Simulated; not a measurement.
# Tb4Ga2S10, LDA: a self-consistent calculation at fixed positions

Program: an electronic-structure code (development build), plane waves with its own PAW datasets. The cell is a known structure type with other elements put in, at an estimated volume. It was generated, and needn't be a real material.

## Input

Lengths are in Å, energies in eV and positions fractional. Keys for the starting density, mixing and convergence are left out.

```yaml
crystal:
  lattice:
    - [7.532769, 0.0, 0.0]
    - [0.0, 10.97752, 0.0]
    - [0.0, 0.0, 3.714748]
  atoms:
    - { symbol: Tb, position: [0.46598, 0.17285, 0.5] }
    - { symbol: Tb, position: [0.53402, 0.82715, 0.5] }
    - { symbol: Tb, position: [0.96598, 0.32715, 0.5] }
    - { symbol: Tb, position: [0.03402, 0.67285, 0.5] }
    - { symbol: Ga, position: [0.0, 0.0, 0.0] }
    - { symbol: Ga, position: [0.5, 0.5, 0.0] }
    - { symbol: S, position: [0.82826, 0.09314, 0.5] }
    - { symbol: S, position: [0.17174, 0.90686, 0.5] }
    - { symbol: S, position: [0.32826, 0.40686, 0.5] }
    - { symbol: S, position: [0.67174, 0.59314, 0.5] }
    - { symbol: S, position: [0.17306, 0.1951, 0.0] }
    - { symbol: S, position: [0.82694, 0.8049, 0.0] }
    - { symbol: S, position: [0.67306, 0.3049, 0.0] }
    - { symbol: S, position: [0.32694, 0.6951, 0.0] }
    - { symbol: S, position: [0.5, 0.0, 0.0] }
    - { symbol: S, position: [0.0, 0.5, 0.0] }
kpoints:
  mp_grid: { grid: [3, 2, 5], shift: [0.5, 0.5, 0.0] }
magnetization:
  spin_polarized: false
scf:
  occupations: { method: fermi_dirac }
  lower_state_search: "off"
hamiltonian:
  pseudopotentials: { kind: paw }
  xc: lda
basis:
  ecutwfc: 420
```

## Result

- Free energy: -55047.9841 eV per cell, -3440.4990 eV per atom (its zero depends on the PAW datasets)
- Energy extrapolated to zero smearing: -55046.4625 eV per cell
- Valence electrons: 162
- k-points at the start of the run: 6
- Spin: not polarised

Electrons near each atom are the smooth valence density's integral over a sphere (radii in Å: Tb 1.40, Ga 1.40, S 1.32). The spheres may overlap, only waves up to 11 Å⁻¹ are summed, and the values aren't ionic charges.

| Atom | Electrons |
|---|---|
| Tb 1 | 16.93 |
| Tb 2 | 16.93 |
| Tb 3 | 16.93 |
| Tb 4 | 16.93 |
| Ga 5 | 12.07 |
| Ga 6 | 12.07 |
| S 7 | 5.28 |
| S 8 | 5.28 |
| S 9 | 5.28 |
| S 10 | 5.28 |
| S 11 | 5.30 |
| S 12 | 5.30 |
| S 13 | 5.30 |
| S 14 | 5.30 |
| S 15 | 5.37 |
| S 16 | 5.37 |

Long-wave Fourier components of the smooth valence density, as its integral over the cell times exp(-iG·r), in electrons:

| h k l | d, Å | Re | Im |
|---|---|---|---|
| 1 1 0 | 6.211 | -5.68 | 0.00 |
| 1 -1 0 | 6.211 | -5.68 | 0.00 |
| 0 2 0 | 5.489 | -11.1 | 0.00 |
| 1 2 0 | 4.436 | -6.12 | 0.00 |
| 1 -2 0 | 4.436 | 6.12 | 0.00 |
| 2 0 0 | 3.766 | 60.4 | 0.00 |
| 0 0 1 | 3.715 | -26.5 | 0.00 |
| 2 1 0 | 3.562 | 14.8 | 0.00 |
| 2 -1 0 | 3.562 | -14.8 | 0.00 |
| 1 3 0 | 3.291 | 55.1 | 0.00 |
| 1 -3 0 | 3.291 | 55.1 | 0.00 |
| 1 1 1 | 3.188 | 32.2 | 0.00 |
| 1 1 -1 | 3.188 | 32.2 | 0.00 |
| 1 -1 1 | 3.188 | 32.2 | 0.00 |

This state isn't known to be the ground state.
